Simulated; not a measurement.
# Ti2, a composed functional: a self-consistent calculation at fixed positions

Program: an electronic-structure code (development build), plane waves with its own PAW datasets. The cell is a known structure type with other elements put in, at an estimated volume. It was generated, and needn't be a real material.

## Input

Lengths are in Å, energies in eV and positions fractional. Keys for the starting density, mixing and convergence are left out.

```yaml
crystal:
  lattice:
    - [3.078959, 0.0, 0.0]
    - [-1.539479, 2.666457, 0.0]
    - [0.0, 0.0, 4.998814]
  atoms:
    - { symbol: Ti, position: [0.33333, 0.66667, 0.25], spin: 1.0 }
    - { symbol: Ti, position: [0.66666, 0.33333, 0.75], spin: -1.0 }
kpoints:
  mp_grid: { grid: [7, 7, 4], shift: [0, 0, 0] }
magnetization:
  spin_polarized: true
scf:
  occupations: { method: fermi_dirac, width: 0.0523 }
hamiltonian:
  pseudopotentials: { kind: paw }
  xc:
    exchange: hjs_pbesol
    correlation: pbesol
    exx: { coeff: 0.169, omega: 0.213 }
basis:
  ecutwfc: 420
```

## Result

- Free energy: -4956.5455 eV per cell, -2478.2728 eV per atom (its zero depends on the PAW datasets)
- Energy extrapolated to zero smearing: -4956.5392 eV per cell
- Valence electrons: 24
- k-points at the start of the run: 24
- Spin: collinear
- Total spin moment of the cell: about 0.0 μB

Electrons near each atom are the smooth valence density's integral over a sphere (radii in Å: Ti 1.40). The spheres may overlap, only waves up to 11 Å⁻¹ are summed, and the values aren't ionic charges. The spin moments are the program's own, from other spheres that don't overlap.

| Atom | Electrons | Spin moment, μB |
|---|---|---|
| Ti 1 | 10.62 | 0.68 |
| Ti 2 | 10.62 | -0.68 |

Long-wave Fourier components of the smooth valence density, as its integral over the cell times exp(-iG·r), in electrons:

| h k l | d, Å | Re | Im |
|---|---|---|---|
| 0 1 0 | 2.667 | -6.51 | 0.00 |
| 1 0 0 | 2.667 | -6.51 | 0.00 |
| 1 -1 0 | 2.667 | -6.51 | 0.00 |
| 0 0 2 | 2.499 | -12.2 | 0.00 |
| 0 1 1 | 2.353 | 9.89 | 0.00 |
| 0 1 -1 | 2.353 | -9.89 | 0.00 |
| 1 0 1 | 2.353 | -9.89 | 0.00 |
| 1 0 -1 | 2.353 | 9.89 | 0.00 |
| 1 -1 1 | 2.353 | 9.89 | 0.00 |
| 1 -1 -1 | 2.353 | -9.89 | 0.00 |
| 0 1 2 | 1.823 | 4.31 | 0.00 |
| 0 1 -2 | 1.823 | 4.31 | 0.00 |
| 1 0 2 | 1.823 | 4.31 | 0.00 |
| 1 0 -2 | 1.823 | 4.31 | 0.00 |

This state isn't known to be the ground state.
